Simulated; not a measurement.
# LiBi, r2SCAN with spin-orbit coupling: a self-consistent calculation at fixed positions

Program: an electronic-structure code (development build), plane waves with its own PAW datasets. The cell is a known structure type with other elements put in, then strained and with its atoms displaced. It was generated, and needn't be a real material.

## Input

Lengths are in Å, energies in eV and positions fractional. Keys for the starting density, mixing and convergence are left out.

```yaml
crystal:
  lattice:
    - [0.040269, 2.76891, 2.783366]
    - [2.961201, -0.074801, 2.898437]
    - [2.970626, 2.893405, -0.084226]
  atoms:
    - { symbol: Li, position: [0.063817, 0.000367, 0.941517] }
    - { symbol: Bi, position: [0.470457, 0.574952, 0.443599] }
kpoints:
  mp_grid: { grid: [6, 5, 5], shift: [0.0, 0.5, 0.0] }
magnetization:
  noncollinear: true
  spin_orbit: true
scf:
  occupations: { method: gaussian, width: 0.0758 }
hamiltonian:
  pseudopotentials: { kind: paw_fr }
  xc: r2scan
basis:
  ecutwfc: 500
```

## Result

- Free energy: -12582.6845 eV per cell, -6291.3423 eV per atom (its zero depends on the PAW datasets)
- Energy extrapolated to zero smearing: -12582.6825 eV per cell
- Valence electrons: 18
- k-points at the start of the run: 76
- Spin: spinor wavefunctions, with every site's spin moment under 0.01 μB

Electrons near each atom are the smooth valence density's integral over a sphere (radii in Å: Li 1.40, Bi 1.40). The spheres may overlap, only waves up to 11 Å⁻¹ are summed, and the values aren't ionic charges.

| Atom | Electrons |
|---|---|
| Li 1 | 2.73 |
| Bi 2 | 12.90 |

Long-wave Fourier components of the smooth valence density, as its integral over the cell times exp(-iG·r), in electrons:

| h k l | d, Å | Re | Im |
|---|---|---|---|
| 0 0 1 | 3.431 | -6.64 | -2.43 |
| 0 1 0 | 3.417 | -6.07 | 4.10 |
| 1 1 1 | 3.297 | -6.78 | -0.67 |
| 1 0 0 | 3.237 | -6.68 | -2.35 |
| 0 1 1 | 2.945 | 9.36 | -0.25 |
| 1 1 0 | 2.878 | 8.83 | -2.81 |
| 1 0 1 | 2.863 | 8.17 | 3.77 |
| 0 1 -1 | 2.104 | 4.63 | -4.03 |
| 1 1 2 | 2.071 | 5.65 | 2.39 |
| 1 2 1 | 2.070 | 5.78 | -1.87 |
| 1 0 -1 | 2.047 | 5.57 | -1.81 |
| 1 -1 0 | 2.035 | 4.97 | 2.18 |
| 2 1 1 | 1.963 | 5.42 | 0.44 |
| 0 1 2 | 1.782 | -2.28 | 0.12 |

This state isn't known to be the ground state.
